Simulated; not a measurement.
# La3Br3Ga, PBE: a self-consistent calculation at fixed positions

Program: an electronic-structure code (development build), plane waves with its own PAW datasets. The cell is strained, with displaced atoms. It was generated, and needn't be a real material.

## Input

Lengths are in Å, energies in eV and positions fractional. Keys for the starting density, mixing and convergence are left out.

```yaml
crystal:
  lattice:
    - [5.889315, -0.001391, 0.002807]
    - [-0.001391, 5.877534, -0.012057]
    - [0.002807, -0.012057, 5.876546]
  atoms:
    - { symbol: La, position: [0.516892, 0.488684, 0.000692] }
    - { symbol: La, position: [0.997226, 0.494525, 0.503205] }
    - { symbol: La, position: [0.499199, 0.003185, 0.497981] }
    - { symbol: Br, position: [0.4989, 0.010257, 0.001028] }
    - { symbol: Br, position: [0.997219, 0.531436, 0.015608] }
    - { symbol: Br, position: [0.011863, 0.984822, 0.534259] }
    - { symbol: Ga, position: [0.495799, 0.513438, 0.521105] }
kpoints:
  mp_grid: { grid: [3, 3, 3], shift: [0.0, 0.5, 0.5] }
magnetization:
  spin_polarized: false
scf:
  occupations: { method: gaussian, width: 0.0174 }
  lower_state_search: "off"
hamiltonian:
  pseudopotentials: { kind: paw }
  xc: pbe
basis:
  ecutwfc: 420
```

## Result

- Free energy: -30891.8436 eV per cell, -4413.1205 eV per atom (its zero depends on the PAW datasets)
- Energy extrapolated to zero smearing: -30891.8431 eV per cell
- Valence electrons: 67
- k-points at the start of the run: 14
- Spin: not polarised

Electrons near each atom are the smooth valence density's integral over a sphere (radii in Å: La 1.40, Br 1.40, Ga 1.40). The spheres may overlap, only waves up to 11 Å⁻¹ are summed, and the values aren't ionic charges.

| Atom | Electrons |
|---|---|
| La 1 | 8.32 |
| La 2 | 8.32 |
| La 3 | 8.32 |
| Br 4 | 6.22 |
| Br 5 | 6.22 |
| Br 6 | 6.22 |
| Ga 7 | 12.28 |

Long-wave Fourier components of the smooth valence density, as its integral over the cell times exp(-iG·r), in electrons:

| h k l | d, Å | Re | Im |
|---|---|---|---|
| 1 0 0 | 5.889 | -14.5 | 0.30 |
| 0 1 0 | 5.878 | -14.4 | 1.24 |
| 0 0 1 | 5.877 | -14.3 | 2.21 |
| 0 1 -1 | 4.164 | 0.39 | -0.59 |
| 1 0 1 | 4.162 | 0.31 | 0.59 |
| 1 -1 0 | 4.161 | 0.06 | -2.03 |
| 1 1 0 | 4.159 | 0.24 | 0.08 |
| 1 0 -1 | 4.158 | 0.09 | 1.89 |
| 0 1 1 | 4.147 | 0.20 | -1.08 |
| 1 -1 1 | 3.402 | -5.43 | 0.01 |
| 1 1 -1 | 3.398 | -5.52 | -1.02 |
| 1 1 1 | 3.391 | -5.28 | 3.66 |
| 1 -1 -1 | 3.390 | -5.26 | -4.63 |
| 2 0 0 | 2.945 | 28.7 | -0.47 |

This state isn't known to be the ground state.
